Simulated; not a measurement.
# DyRh, r2SCAN: a self-consistent calculation at fixed positions

Program: an electronic-structure code (development build), plane waves with its own PAW datasets. The cell matches entry 1524818 of the Crystallography Open Database, at 1.042 times its volume per atom.

## Input

Lengths are in Å, energies in eV and positions fractional. Keys for the starting density, mixing and convergence are left out.

```yaml
crystal:
  lattice:
    - [3.45010602, 0.0, 0.0]
    - [0.0, 3.45010602, 0.0]
    - [0.0, 0.0, 3.45010602]
  atoms:
    - { symbol: Dy, position: [0.0, 0.0, 0.0], spin: 5.0 }
    - { symbol: Rh, position: [0.5, 0.5, 0.5], spin: 1.0 }
kpoints:
  mp_grid: { grid: [5, 5, 5], shift: [0.0, 0.0, 0.0] }
magnetization:
  spin_polarized: true
scf:
  occupations: { method: fermi_dirac }
hamiltonian:
  pseudopotentials: { kind: paw }
  xc: r2scan
basis:
  ecutwfc: 500
```

## Result

- Free energy: -17035.2326 eV per cell, -8517.6163 eV per atom (its zero depends on the PAW datasets)
- Energy extrapolated to zero smearing: -17035.2166 eV per cell
- Valence electrons: 37
- k-points at the start of the run: 63 (the crystal's symmetry wasn't imposed)
- Spin: collinear
- Total spin moment of the cell: about 5.0 μB

Electrons near each atom are the smooth valence density's integral over a sphere (radii in Å: Dy 1.40, Rh 1.40). The spheres may overlap, only waves up to 11 Å⁻¹ are summed, and the values aren't ionic charges. The spin moments are the program's own, from other spheres that don't overlap.

| Atom | Electrons | Spin moment, μB |
|---|---|---|
| Dy 1 | 17.82 | 4.94 |
| Rh 2 | 16.24 | -0.07 |

Long-wave Fourier components of the smooth valence density, as its integral over the cell times exp(-iG·r), in electrons:

| h k l | d, Å | Re | Im |
|---|---|---|---|
| 0 0 1 | 3.450 | 1.75 | 0.00 |
| 0 1 0 | 3.450 | 1.76 | 0.00 |
| 1 0 0 | 3.450 | 1.76 | 0.00 |
| 0 1 1 | 2.440 | 19.3 | 0.00 |
| 0 1 -1 | 2.440 | 19.3 | 0.00 |
| 1 0 1 | 2.440 | 19.3 | 0.00 |
| 1 0 -1 | 2.440 | 19.3 | 0.00 |
| 1 1 0 | 2.440 | 19.3 | 0.00 |
| 1 -1 0 | 2.440 | 19.3 | 0.00 |
| 1 1 1 | 1.992 | 1.98 | 0.00 |
| 1 1 -1 | 1.992 | 1.98 | 0.00 |
| 1 -1 1 | 1.992 | 1.98 | 0.00 |
| 1 -1 -1 | 1.992 | 1.98 | 0.00 |
| 0 0 2 | 1.725 | 12.0 | 0.00 |

This state isn't known to be the ground state. An open f shell has many self-consistent states, and a run often ends in a higher one.
